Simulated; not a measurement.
# Al4I2La4, PBE: a self-consistent calculation at fixed positions

Program: an electronic-structure code (development build), plane waves with its own PAW datasets. The cell is strained, with displaced atoms. It was generated, and needn't be a real material.

## Input

Lengths are in Å, energies in eV and positions fractional. Keys for the starting density, mixing and convergence are left out.

```yaml
crystal:
  lattice:
    - [4.519719, -0.108468, 0.016458]
    - [-2.353795, 3.917195, 0.031618]
    - [0.066277, 0.185287, 17.237763]
  atoms:
    - { symbol: Al, position: [0.659193, 0.373478, 0.001945] }
    - { symbol: Al, position: [0.364318, 0.675257, 0.516206] }
    - { symbol: Al, position: [0.685855, 0.385932, 0.493458] }
    - { symbol: Al, position: [0.279184, 0.637025, 0.991865] }
    - { symbol: I, position: [0.272588, 0.609087, 0.243296] }
    - { symbol: I, position: [0.646148, 0.34003, 0.747442] }
    - { symbol: La, position: [0.978033, 0.977285, 0.100626] }
    - { symbol: La, position: [0.080502, 0.014645, 0.62048] }
    - { symbol: La, position: [0.014553, 0.98528, 0.384497] }
    - { symbol: La, position: [0.048414, 0.035551, 0.876327] }
kpoints:
  mp_grid: { grid: [5, 5, 1], shift: [0.0, 0.0, 0.5] }
magnetization:
  spin_polarized: false
scf:
  occupations: { method: gaussian, width: 0.064 }
  lower_state_search: "off"
hamiltonian:
  pseudopotentials: { kind: paw }
  xc: pbe
basis:
  ecutwfc: 420
```

## Result

- Free energy: -42182.7490 eV per cell, -4218.2749 eV per atom (its zero depends on the PAW datasets)
- Energy extrapolated to zero smearing: -42182.7370 eV per cell
- Valence electrons: 90
- k-points at the start of the run: 13
- Spin: not polarised

Electrons near each atom are the smooth valence density's integral over a sphere (radii in Å: Al 1.40, I 1.40, La 1.40). The spheres may overlap, only waves up to 11 Å⁻¹ are summed, and the values aren't ionic charges.

| Atom | Electrons |
|---|---|
| Al 1 | 2.28 |
| Al 2 | 2.18 |
| Al 3 | 2.21 |
| Al 4 | 2.25 |
| I 5 | 15.11 |
| I 6 | 15.17 |
| La 7 | 8.25 |
| La 8 | 8.24 |
| La 9 | 8.19 |
| La 10 | 8.22 |

Long-wave Fourier components of the smooth valence density, as the integral over the cell of the density times exp(-iG·r), in electrons:

| h k l | d, Å | Re | Im |
|---|---|---|---|
| 0 0 1 | 17.235 | 0.93 | 1.71 |
| 0 0 2 | 8.617 | -16.5 | -1.57 |
| 0 0 3 | 5.745 | 0.61 | -1.72 |
| 0 0 4 | 4.309 | 6.76 | 0.18 |
| 1 -1 0 | 3.982 | 10.4 | -5.30 |
| 1 -1 -1 | 3.883 | -22.5 | -0.03 |
| 1 -1 1 | 3.877 | 23.0 | 5.13 |
| 0 1 0 | 3.859 | 3.47 | -2.68 |
| 1 0 0 | 3.818 | 10.3 | -6.54 |
| 0 1 1 | 3.783 | 19.1 | 3.58 |
| 0 1 -1 | 3.749 | -19.6 | -3.53 |
| 1 0 1 | 3.741 | -16.9 | -4.76 |
| 1 0 -1 | 3.714 | 18.8 | 6.20 |
| 1 -1 -2 | 3.620 | 11.3 | -0.72 |

This state isn't known to be the ground state.
